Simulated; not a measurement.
# ErAs, r2SCAN: a self-consistent calculation at fixed positions

Program: an electronic-structure code (development build), plane waves with its own PAW datasets. The cell is a known structure type with other elements put in, then strained and with its atoms displaced. It was generated, and needn't be a real material.

## Input

Lengths are in Å, energies in eV and positions fractional. Keys for the starting density, mixing and convergence are left out.

```yaml
crystal:
  lattice:
    - [0.003188, 3.103005, 2.913881]
    - [2.855934, 0.030262, 2.886807]
    - [2.78953, 3.009526, 0.096666]
  atoms:
    - { symbol: Er, position: [0.91583, 0.10235, 0.051581] }
    - { symbol: As, position: [0.501735, 0.517543, 0.469913] }
kpoints:
  mp_grid: { grid: [5, 5, 6], shift: [0.5, 0.5, 0.5] }
magnetization:
  spin_polarized: false
scf:
  occupations: { method: fermi_dirac }
  lower_state_search: standard
hamiltonian:
  pseudopotentials: { kind: paw }
  xc: r2scan
basis:
  ecutwfc: 500
```

## Result

- Free energy: -16963.2151 eV per cell, -8481.6075 eV per atom (its zero depends on the PAW datasets)
- Energy extrapolated to zero smearing: -16963.0360 eV per cell
- Valence electrons: 37
- k-points at the start of the run: 75
- Spin: not polarised

Electrons near each atom are the smooth valence density's integral over a sphere (radii in Å: Er 1.40, As 1.40). The spheres may overlap, only waves up to 11 Å⁻¹ are summed, and the values aren't ionic charges.

| Atom | Electrons |
|---|---|
| Er 1 | 20.08 |
| As 2 | 14.39 |

Long-wave Fourier components of the smooth valence density, as its integral over the cell times exp(-iG·r), in electrons:

| h k l | d, Å | Re | Im |
|---|---|---|---|
| 1 1 1 | 3.398 | 3.18 | -7.40 |
| 1 0 0 | 3.388 | 2.49 | 8.02 |
| 0 1 0 | 3.354 | 1.57 | -8.14 |
| 0 0 1 | 3.251 | 3.94 | -6.89 |
| 1 0 1 | 3.038 | 24.4 | 4.79 |
| 1 1 0 | 2.849 | 23.6 | -2.77 |
| 0 1 1 | 2.820 | 17.5 | -10.6 |
| 2 1 1 | 2.124 | 18.4 | 1.42 |
| 1 -1 0 | 2.090 | 11.6 | 10.6 |
| 1 1 2 | 2.044 | 14.6 | -5.36 |
| 0 1 -1 | 2.036 | 16.9 | -5.42 |
| 1 2 1 | 2.030 | 12.1 | -9.44 |
| 1 0 -1 | 1.980 | 13.5 | 6.19 |
| 2 0 1 | 1.837 | 0.47 | 5.17 |

This state isn't known to be the ground state.
